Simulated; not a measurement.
# Mn2Cr2F10, PBE: a self-consistent calculation at fixed positions

Program: an electronic-structure code (development build), plane waves with its own PAW datasets. The cell is disordered. It was generated, and needn't be a real material.

## Input

Lengths are in Å, energies in eV and positions fractional. Keys for the starting density, mixing and convergence are left out.

```yaml
crystal:
  lattice:
    - [5.744007, -0.745147, -0.956645]
    - [1.225396, 5.699312, -0.810048]
    - [1.718606, 0.686984, 5.551409]
  atoms:
    - { symbol: Mn, position: [0.493097, 0.439239, 0.097062] }
    - { symbol: Mn, position: [0.981653, 0.007288, 0.541209] }
    - { symbol: Cr, position: [0.133093, 0.087605, 0.015771] }
    - { symbol: Cr, position: [0.54083, 0.919865, 0.308026] }
    - { symbol: F, position: [0.704826, 0.351101, 0.693678] }
    - { symbol: F, position: [0.802159, 0.625788, 0.527119] }
    - { symbol: F, position: [0.213719, 0.62782, 0.422357] }
    - { symbol: F, position: [0.024876, 0.399375, 0.330416] }
    - { symbol: F, position: [0.10043, 0.410675, 0.660896] }
    - { symbol: F, position: [0.95602, 0.721045, 0.228439] }
    - { symbol: F, position: [0.802266, 0.660756, 0.858426] }
    - { symbol: F, position: [0.716095, 0.081389, 0.916801] }
    - { symbol: F, position: [0.082223, 0.524941, 0.97685] }
    - { symbol: F, position: [0.566321, 0.877361, 0.742742] }
kpoints:
  mp_grid: { grid: [3, 3, 3], shift: [0.0, 0.0, 0.0] }
magnetization:
  spin_polarized: false
scf:
  occupations: { method: fermi_dirac }
  lower_state_search: "off"
hamiltonian:
  pseudopotentials: { kind: paw }
  xc: pbe
basis:
  ecutwfc: 420
```

## Result

- Free energy: -22598.4276 eV per cell, -1614.1734 eV per atom (its zero depends on the PAW datasets)
- Energy extrapolated to zero smearing: -22597.8305 eV per cell
- Valence electrons: 128
- k-points at the start of the run: 14
- Spin: not polarised

Electrons near each atom are the smooth valence density's integral over a sphere (radii in Å: Mn 1.40, Cr 1.40, F 0.96). The spheres may overlap, only waves up to 11 Å⁻¹ are summed, and the values aren't ionic charges.

| Atom | Electrons |
|---|---|
| Mn 1 | 13.49 |
| Mn 2 | 13.54 |
| Cr 3 | 12.42 |
| Cr 4 | 12.43 |
| F 5 | 6.51 |
| F 6 | 6.49 |
| F 7 | 6.53 |
| F 8 | 6.52 |
| F 9 | 6.48 |
| F 10 | 6.53 |
| F 11 | 6.49 |
| F 12 | 6.56 |
| F 13 | 6.49 |
| F 14 | 6.53 |

Long-wave Fourier components of the smooth valence density, as its integral over the cell times exp(-iG·r), in electrons:

| h k l | d, Å | Re | Im |
|---|---|---|---|
| 0 1 0 | 5.851 | -2.75 | 5.04 |
| 0 0 1 | 5.808 | 1.42 | -3.24 |
| 1 0 0 | 5.801 | 16.5 | 10.0 |
| 1 0 1 | 4.361 | -26.2 | 1.27 |
| 1 1 0 | 4.340 | -11.3 | 1.97 |
| 0 1 1 | 4.191 | 2.49 | -9.44 |
| 0 1 -1 | 4.057 | -10.4 | -13.2 |
| 1 -1 0 | 3.930 | 4.91 | 6.73 |
| 1 0 -1 | 3.889 | 2.07 | -10.4 |
| 1 1 1 | 3.674 | 8.15 | 3.76 |
| 1 -1 1 | 3.342 | 8.96 | -7.55 |
| 1 1 -1 | 3.307 | -3.75 | 1.16 |
| 1 -1 -1 | 3.174 | 10.5 | -9.60 |
| 0 2 0 | 2.925 | 29.0 | 2.42 |

This state isn't known to be the ground state.
